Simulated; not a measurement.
# Th2Te2O2, PBE: a self-consistent calculation at fixed positions

Program: an electronic-structure code (development build), plane waves with its own PAW datasets. The cell is strained, with displaced atoms. It was generated, and needn't be a real material.

## Input

Lengths are in Å, energies in eV and positions fractional. Keys for the starting density, mixing and convergence are left out.

```yaml
crystal:
  lattice:
    - [4.189101, -0.001538, -0.001484]
    - [-0.001538, 4.189305, -0.000232]
    - [-0.002714, -0.000425, 7.665178]
  atoms:
    - { symbol: Th, position: [0.268249, 0.256965, 0.166528] }
    - { symbol: Th, position: [0.749869, 0.733292, 0.829281] }
    - { symbol: Te, position: [0.260813, 0.266857, 0.638847] }
    - { symbol: Te, position: [0.75921, 0.737566, 0.36373] }
    - { symbol: O, position: [0.745272, 0.238569, 0.002117] }
    - { symbol: O, position: [0.250661, 0.757182, 0.004772] }
kpoints:
  mp_grid: { grid: [4, 4, 3], shift: [0.0, 0.0, 0.5] }
magnetization:
  spin_polarized: false
scf:
  occupations: { method: fermi_dirac, width: 0.0148 }
  lower_state_search: "off"
hamiltonian:
  pseudopotentials: { kind: paw }
  xc: pbe
basis:
  ecutwfc: 420
```

## Result

- Free energy: -41572.6973 eV per cell, -6928.7829 eV per atom (its zero depends on the PAW datasets)
- Energy extrapolated to zero smearing: -41572.6973 eV per cell
- Valence electrons: 68
- k-points at the start of the run: 26
- Spin: not polarised

Electrons near each atom are the smooth valence density's integral over a sphere (radii in Å: Th 1.40, Te 1.40, O 0.95). The spheres may overlap, only waves up to 11 Å⁻¹ are summed, and the values aren't ionic charges.

| Atom | Electrons |
|---|---|
| Th 1 | 8.51 |
| Th 2 | 8.48 |
| Te 3 | 14.22 |
| Te 4 | 14.22 |
| O 5 | 5.69 |
| O 6 | 5.69 |

Long-wave Fourier components of the smooth valence density, as its integral over the cell times exp(-iG·r), in electrons:

| h k l | d, Å | Re | Im |
|---|---|---|---|
| 0 0 1 | 7.665 | 2.12 | 0.02 |
| 0 1 0 | 4.189 | -2.54 | 0.01 |
| 1 0 0 | 4.189 | -1.05 | 0.04 |
| 0 0 2 | 3.833 | 0.49 | -0.54 |
| 1 0 -1 | 3.677 | -7.78 | 0.26 |
| 0 1 -1 | 3.676 | -5.97 | 0.26 |
| 0 1 1 | 3.676 | 9.00 | -0.85 |
| 1 0 1 | 3.675 | 6.93 | -0.79 |
| 1 -1 0 | 2.963 | 17.0 | -1.56 |
| 1 1 0 | 2.961 | -16.9 | 1.85 |
| 1 0 -2 | 2.829 | 23.6 | -1.32 |
| 0 1 -2 | 2.828 | 24.3 | 0.09 |
| 0 1 2 | 2.828 | -22.1 | 0.19 |
| 1 0 2 | 2.827 | -23.4 | 1.58 |

This state isn't known to be the ground state.
